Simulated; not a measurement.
# Ge2Zr2S2, PBE: a self-consistent calculation at fixed positions

Program: an electronic-structure code (development build), plane waves with its own PAW datasets. The cell is strained, with displaced atoms. It was generated, and needn't be a real material.

## Input

Lengths are in Å, energies in eV and positions fractional. Keys for the starting density, mixing and convergence are left out.

```yaml
crystal:
  lattice:
    - [3.625454, 0.036284, -0.055374]
    - [0.036284, 3.671396, -0.008245]
    - [-0.122713, -0.018272, 8.176219]
  atoms:
    - { symbol: Ge, position: [0.038019, 0.01563, 0.946041] }
    - { symbol: Ge, position: [0.459939, 0.401663, 0.021752] }
    - { symbol: Zr, position: [0.030195, 0.539193, 0.298829] }
    - { symbol: Zr, position: [0.572708, 0.990095, 0.743377] }
    - { symbol: S, position: [0.953847, 0.519706, 0.600823] }
    - { symbol: S, position: [0.456155, 0.012574, 0.392021] }
kpoints:
  mp_grid: { grid: [5, 5, 3], shift: [0.5, 0.5, 0.0] }
magnetization:
  spin_polarized: false
scf:
  occupations: { method: fermi_dirac }
  lower_state_search: "off"
hamiltonian:
  pseudopotentials: { kind: paw }
  xc: pbe
basis:
  ecutwfc: 420
```

## Result

- Free energy: -18765.3959 eV per cell, -3127.5660 eV per atom (its zero depends on the PAW datasets)
- Energy extrapolated to zero smearing: -18765.3590 eV per cell
- Valence electrons: 64
- k-points at the start of the run: 38
- Spin: not polarised

Electrons near each atom are the smooth valence density's integral over a sphere (radii in Å: Ge 1.40, Zr 1.40, S 1.32). The spheres may overlap, only waves up to 11 Å⁻¹ are summed, and the values aren't ionic charges.

| Atom | Electrons |
|---|---|
| Ge 1 | 13.58 |
| Ge 2 | 13.28 |
| Zr 3 | 10.05 |
| Zr 4 | 10.27 |
| S 5 | 5.48 |
| S 6 | 5.49 |

Long-wave Fourier components of the smooth valence density, as its integral over the cell times exp(-iG·r), in electrons:

| h k l | d, Å | Re | Im |
|---|---|---|---|
| 0 0 1 | 8.173 | 13.3 | 2.92 |
| 0 0 2 | 4.087 | 7.21 | 8.03 |
| 0 1 0 | 3.671 | 2.22 | -4.88 |
| 1 0 0 | 3.624 | 0.60 | -3.32 |
| 0 1 -1 | 3.354 | 2.86 | -21.1 |
| 1 0 -1 | 3.350 | 2.56 | -0.84 |
| 0 1 1 | 3.344 | 3.40 | 6.06 |
| 1 0 1 | 3.276 | -6.92 | -8.20 |
| 1 0 -2 | 2.753 | -3.68 | -12.6 |
| 0 1 -2 | 2.736 | -0.27 | -15.9 |
| 0 1 2 | 2.725 | -2.50 | 1.58 |
| 0 0 3 | 2.724 | 19.5 | 2.28 |
| 1 0 2 | 2.671 | 1.75 | 1.97 |
| 1 1 0 | 2.605 | 1.18 | 7.13 |

This state isn't known to be the ground state.
